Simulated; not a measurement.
# Ni2F6, PBE +U: a self-consistent calculation at fixed positions

Program: an electronic-structure code (development build), plane waves with its own PAW datasets. The cell is a known structure type with other elements put in, at an estimated volume. It was generated, and needn't be a real material.

## Input

Lengths are in Å, energies in eV and positions fractional. Keys for the starting density, mixing and convergence are left out.

```yaml
crystal:
  lattice:
    - [3.71900676, 0.0, 0.0]
    - [0.0, 3.71900676, 0.0]
    - [0.0, 0.0, 7.43801351]
  atoms:
    - { symbol: Ni, position: [0.0, 0.0, 0.0], spin: 3.0 }
    - { symbol: Ni, position: [0.0, 0.0, 0.5], spin: 3.0 }
    - { symbol: F, position: [0.5, 0.0, 0.0] }
    - { symbol: F, position: [0.5, 0.0, 0.5] }
    - { symbol: F, position: [0.0, 0.5, 0.0] }
    - { symbol: F, position: [0.0, 0.5, 0.5] }
    - { symbol: F, position: [0.0, 0.0, 0.25] }
    - { symbol: F, position: [0.0, 0.0, 0.75] }
kpoints:
  mp_grid: { grid: [5, 5, 3], shift: [0.0, 0.0, 0.5] }
magnetization:
  spin_polarized: true
scf:
  occupations: { method: fermi_dirac, width: 0.0398 }
hamiltonian:
  pseudopotentials: { kind: paw }
  xc: pbe
  hubbard:
    projectors: all-electron-ortho-atomic
    sites: [{ species: Ni, l: d, u_eff: 2.21 }]
basis:
  ecutwfc: 420
```

## Result

- Free energy: -16523.1324 eV per cell, -2065.3915 eV per atom (its zero depends on the PAW datasets)
- Energy extrapolated to zero smearing: -16523.1257 eV per cell
- Valence electrons: 78
- k-points at the start of the run: 12
- Spin: collinear
- Total spin moment of the cell: about 2.0 μB

Electrons near each atom are the smooth valence density's integral over a sphere (radii in Å: Ni 1.38, F 0.96). The spheres may overlap, only waves up to 11 Å⁻¹ are summed, and the values aren't ionic charges. The spin moments are the program's own, from other spheres that don't overlap.

| Atom | Electrons | Spin moment, μB |
|---|---|---|
| Ni 1 | 18.63 | 1.03 |
| Ni 2 | 18.63 | 1.03 |
| F 3 | 6.72 | -0.03 |
| F 4 | 6.72 | -0.03 |
| F 5 | 6.72 | -0.03 |
| F 6 | 6.72 | -0.03 |
| F 7 | 6.71 | -0.04 |
| F 8 | 6.71 | -0.04 |

Long-wave Fourier components of the smooth valence density, as the integral over the cell of the density times exp(-iG·r), in electrons:

| h k l | d, Å | Re | Im |
|---|---|---|---|
| 0 1 0 | 3.719 | 40.7 | 0.00 |
| 1 0 0 | 3.719 | 40.7 | 0.00 |
| 0 0 2 | 3.719 | 40.7 | 0.00 |
| 1 1 0 | 2.630 | 14.7 | 0.00 |
| 1 -1 0 | 2.630 | 14.7 | 0.00 |
| 0 1 2 | 2.630 | 14.7 | 0.00 |
| 0 1 -2 | 2.630 | 14.7 | 0.00 |
| 1 0 2 | 2.630 | 14.7 | 0.00 |
| 1 0 -2 | 2.630 | 14.7 | 0.00 |
| 1 1 2 | 2.147 | -3.58 | 0.00 |
| 1 1 -2 | 2.147 | -3.58 | 0.00 |
| 1 -1 2 | 2.147 | -3.58 | 0.00 |
| 1 -1 -2 | 2.147 | -3.58 | 0.00 |
| 0 2 0 | 1.859 | 41.5 | 0.00 |

This state isn't known to be the ground state.
